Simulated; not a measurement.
# PrAg2Si2, PBE: a self-consistent calculation at fixed positions

Program: an electronic-structure code (development build), plane waves with its own PAW datasets. The cell is strained, with displaced atoms. It was generated, and needn't be a real material.

## Input

Lengths are in Å, energies in eV and positions fractional. Keys for the starting density, mixing and convergence are left out.

```yaml
crystal:
  lattice:
    - [0.016176, 4.372883, -0.002741]
    - [4.328185, 0.016176, 0.010352]
    - [2.159127, 2.197985, -5.492285]
  atoms:
    - { symbol: Pr, position: [0.01444, 0.90821, 0.990788] }
    - { symbol: Ag, position: [0.799192, 0.227381, 0.511961] }
    - { symbol: Ag, position: [0.26293, 0.718292, 0.520098] }
    - { symbol: Si, position: [0.339953, 0.38576, 0.261249] }
    - { symbol: Si, position: [0.582238, 0.557822, 0.77753] }
kpoints:
  mp_grid: { grid: [5, 5, 4], shift: [0.5, 0.5, 0.5] }
magnetization:
  spin_polarized: false
scf:
  occupations: { method: fermi_dirac }
  lower_state_search: "off"
hamiltonian:
  pseudopotentials: { kind: paw }
  xc: pbe
basis:
  ecutwfc: 420
```

## Result

- Free energy: -23387.7959 eV per cell, -4677.5592 eV per atom (its zero depends on the PAW datasets)
- Energy extrapolated to zero smearing: -23387.5506 eV per cell
- Valence electrons: 59
- k-points at the start of the run: 50
- Spin: not polarised

Electrons near each atom are the smooth valence density's integral over a sphere (radii in Å: Pr 1.40, Ag 1.40, Si 1.40). The spheres may overlap, only waves up to 11 Å⁻¹ are summed, and the values aren't ionic charges.

| Atom | Electrons |
|---|---|
| Pr 1 | 10.35 |
| Ag 2 | 18.28 |
| Ag 3 | 18.25 |
| Si 4 | 3.43 |
| Si 5 | 3.33 |

Long-wave Fourier components of the smooth valence density, as its integral over the cell times exp(-iG·r), in electrons:

| h k l | d, Å | Re | Im |
|---|---|---|---|
| 0 0 1 | 5.496 | -23.0 | 3.88 |
| 1 0 1 | 4.065 | 2.41 | 0.14 |
| 1 0 0 | 4.061 | 8.33 | -2.11 |
| 0 1 0 | 4.034 | 2.29 | 3.56 |
| 0 1 1 | 4.021 | 4.11 | 4.56 |
| 1 1 1 | 3.088 | -18.3 | 6.89 |
| 1 -1 0 | 3.065 | -17.2 | 5.81 |
| 1 0 2 | 2.810 | 7.53 | -0.46 |
| 1 0 -1 | 2.807 | 2.68 | -0.05 |
| 0 1 -1 | 2.803 | 6.37 | 3.08 |
| 0 1 2 | 2.790 | 5.73 | 3.11 |
| 0 0 2 | 2.748 | 26.2 | -3.71 |
| 1 1 0 | 2.695 | 27.4 | 1.76 |
| 1 1 2 | 2.689 | 26.0 | -2.57 |

This state isn't known to be the ground state.
